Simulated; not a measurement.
# Os2O6Pb2, r2SCAN: a self-consistent calculation at fixed positions

Program: an electronic-structure code (development build), plane waves with its own PAW datasets. The cell is a known structure type with other elements put in, at an estimated volume. It was generated, and needn't be a real material.

## Input

Lengths are in Å, energies in eV and positions fractional. Keys for the starting density, mixing and convergence are left out.

```yaml
crystal:
  lattice:
    - [3.91992432, 0.0, 0.0]
    - [0.0, 3.91992432, 0.0]
    - [0.0, 0.0, 7.83984865]
  atoms:
    - { symbol: Os, position: [0.0, 0.0, 0.0], spin: 4.0 }
    - { symbol: Os, position: [0.0, 0.0, 0.5], spin: 4.0 }
    - { symbol: O, position: [0.5, 0.0, 0.0] }
    - { symbol: O, position: [0.5, 0.0, 0.5] }
    - { symbol: O, position: [0.0, 0.5, 0.0] }
    - { symbol: O, position: [0.0, 0.5, 0.5] }
    - { symbol: O, position: [0.0, 0.0, 0.25] }
    - { symbol: O, position: [0.0, 0.0, 0.75] }
    - { symbol: Pb, position: [0.5, 0.5, 0.25] }
    - { symbol: Pb, position: [0.5, 0.5, 0.75] }
kpoints:
  mp_grid: { grid: [5, 5, 3], shift: [0.5, 0.5, 0.5] }
magnetization:
  spin_polarized: true
scf:
  occupations: { method: fermi_dirac }
hamiltonian:
  pseudopotentials: { kind: paw }
  xc: r2scan
basis:
  ecutwfc: 500
```

## Result

- Free energy: -50042.5177 eV per cell, -5004.2518 eV per atom (its zero depends on the PAW datasets)
- Energy extrapolated to zero smearing: -50042.4510 eV per cell
- Valence electrons: 96
- k-points at the start of the run: 12
- Spin: collinear
- Total spin moment of the cell: about 2.5 μB

Electrons near each atom are the smooth valence density's integral over a sphere (radii in Å: Os 1.40, O 0.95, Pb 1.40). The spheres may overlap, only waves up to 11 Å⁻¹ are summed, and the values aren't ionic charges. The spin moments are the program's own, from other spheres that don't overlap.

| Atom | Electrons | Spin moment, μB |
|---|---|---|
| Os 1 | 15.64 | 0.57 |
| Os 2 | 15.64 | 0.57 |
| O 3 | 5.80 | 0.09 |
| O 4 | 5.80 | 0.09 |
| O 5 | 5.80 | 0.09 |
| O 6 | 5.80 | 0.09 |
| O 7 | 5.80 | 0.12 |
| O 8 | 5.80 | 0.12 |
| Pb 9 | 11.79 | 0.01 |
| Pb 10 | 11.79 | 0.01 |

Long-wave Fourier components of the smooth valence density, as its integral over the cell times exp(-iG·r), in electrons:

| h k l | d, Å | Re | Im |
|---|---|---|---|
| 0 0 2 | 3.920 | 13.8 | 0.00 |
| 0 1 0 | 3.920 | 13.8 | 0.00 |
| 1 0 0 | 3.920 | 13.8 | 0.00 |
| 0 1 2 | 2.772 | 21.6 | 0.00 |
| 0 1 -2 | 2.772 | 21.6 | 0.00 |
| 1 0 2 | 2.772 | 21.6 | 0.00 |
| 1 0 -2 | 2.772 | 21.6 | 0.00 |
| 1 1 0 | 2.772 | 21.6 | 0.00 |
| 1 -1 0 | 2.772 | 21.6 | 0.00 |
| 1 1 2 | 2.263 | -19.1 | 0.00 |
| 1 1 -2 | 2.263 | -19.1 | 0.00 |
| 1 -1 2 | 2.263 | -19.1 | 0.00 |
| 1 -1 -2 | 2.263 | -19.1 | 0.00 |
| 0 0 4 | 1.960 | 35.8 | 0.00 |

This state isn't known to be the ground state.
